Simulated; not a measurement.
# La10Bi10, r2SCAN: a self-consistent calculation at fixed positions

Program: an electronic-structure code (development build), plane waves with its own PAW datasets. The cell is a slab in vacuum. It was generated, and needn't be a real material.

## Input

Lengths are in Å, energies in eV and positions fractional. Keys for the starting density, mixing and convergence are left out.

```yaml
crystal:
  lattice:
    - [4.508828, 0.0, 0.0]
    - [2.252228, 4.106359, 0.0]
    - [0.0, 0.0, 50.01115438]
  atoms:
    - { symbol: La, position: [0.28934, 0.240451, 0.20303155] }
    - { symbol: La, position: [0.573206, 0.630251, 0.27518665] }
    - { symbol: La, position: [0.879322, 0.033407, 0.34528486] }
    - { symbol: La, position: [0.21234, 0.359683, 0.41343614] }
    - { symbol: La, position: [0.472817, 0.726299, 0.48051399] }
    - { symbol: La, position: [0.813964, 0.097354, 0.5521501] }
    - { symbol: La, position: [0.184725, 0.466906, 0.62384528] }
    - { symbol: La, position: [0.426464, 0.836275, 0.68923343] }
    - { symbol: La, position: [0.75941, 0.169306, 0.76199934] }
    - { symbol: La, position: [0.127095, 0.542346, 0.83003792] }
    - { symbol: Bi, position: [0.637526, 0.538089, 0.16996208] }
    - { symbol: Bi, position: [0.861453, 0.912455, 0.23789886] }
    - { symbol: Bi, position: [0.232928, 0.329617, 0.30782983] }
    - { symbol: Bi, position: [0.494818, 0.688986, 0.37793167] }
    - { symbol: Bi, position: [0.838869, 0.026629, 0.45252542] }
    - { symbol: Bi, position: [0.16861, 0.373962, 0.51523406] }
    - { symbol: Bi, position: [0.519683, 0.787597, 0.58783181] }
    - { symbol: Bi, position: [0.814794, 0.135377, 0.65917888] }
    - { symbol: Bi, position: [0.149696, 0.538216, 0.72287461] }
    - { symbol: Bi, position: [0.492036, 0.877334, 0.79328912] }
kpoints:
  mp_grid: { grid: [5, 5, 1], shift: [0.0, 0.5, 0.0] }
magnetization:
  spin_polarized: false
scf:
  occupations: { method: fermi_dirac }
  lower_state_search: "off"
hamiltonian:
  pseudopotentials: { kind: paw }
  xc: r2scan
efield:
  axis: 3
  dipole_correction: true
basis:
  ecutwfc: 500
```

## Result

- Free energy: -186773.2245 eV per cell, -9338.6612 eV per atom (its zero depends on the PAW datasets)
- Energy extrapolated to zero smearing: -186773.0366 eV per cell
- Valence electrons: 260
- k-points at the start of the run: 13
- Spin: not polarised

Electrons near each atom are the smooth valence density's integral over a sphere (radii in Å: La 1.40, Bi 1.40). The spheres may overlap, only waves up to 11 Å⁻¹ are summed, and the values aren't ionic charges.

| Atom | Electrons |
|---|---|
| La 1 | 8.30 |
| La 2 | 8.27 |
| La 3 | 8.25 |
| La 4 | 8.20 |
| La 5 | 8.33 |
| La 6 | 8.22 |
| La 7 | 8.22 |
| La 8 | 8.36 |
| La 9 | 8.30 |
| La 10 | 8.13 |
| Bi 11 | 12.92 |
| Bi 12 | 13.15 |
| Bi 13 | 13.18 |
| Bi 14 | 13.21 |
| Bi 15 | 13.23 |
| Bi 16 | 13.15 |
| Bi 17 | 13.16 |
| Bi 18 | 13.25 |
| Bi 19 | 13.16 |
| Bi 20 | 13.22 |

Long-wave Fourier components of the smooth valence density, as its integral over the cell times exp(-iG·r), in electrons:

| h k l | d, Å | Re | Im |
|---|---|---|---|
| 0 0 1 | 50.011 | -97.4 | -1.21 |
| 0 0 2 | 25.006 | -55.7 | -3.17 |
| 0 0 3 | 16.670 | -10.2 | -1.96 |
| 0 0 4 | 12.503 | 19.7 | 5.18 |
| 0 0 5 | 10.002 | 19.5 | 0.49 |
| 0 0 6 | 8.335 | 15.0 | 2.45 |
| 0 0 7 | 7.144 | -10.3 | -2.54 |
| 0 0 8 | 6.251 | -14.6 | -1.81 |
| 0 0 9 | 5.557 | -7.60 | -8.89 |
| 0 0 10 | 5.001 | 5.69 | 10.4 |
| 0 0 11 | 4.546 | 6.27 | 1.08 |
| 0 0 12 | 4.168 | 2.29 | 5.81 |
| 0 1 0 | 4.106 | -3.54 | 6.53 |
| 0 1 1 | 4.093 | -12.0 | 10.1 |

This state isn't known to be the ground state.
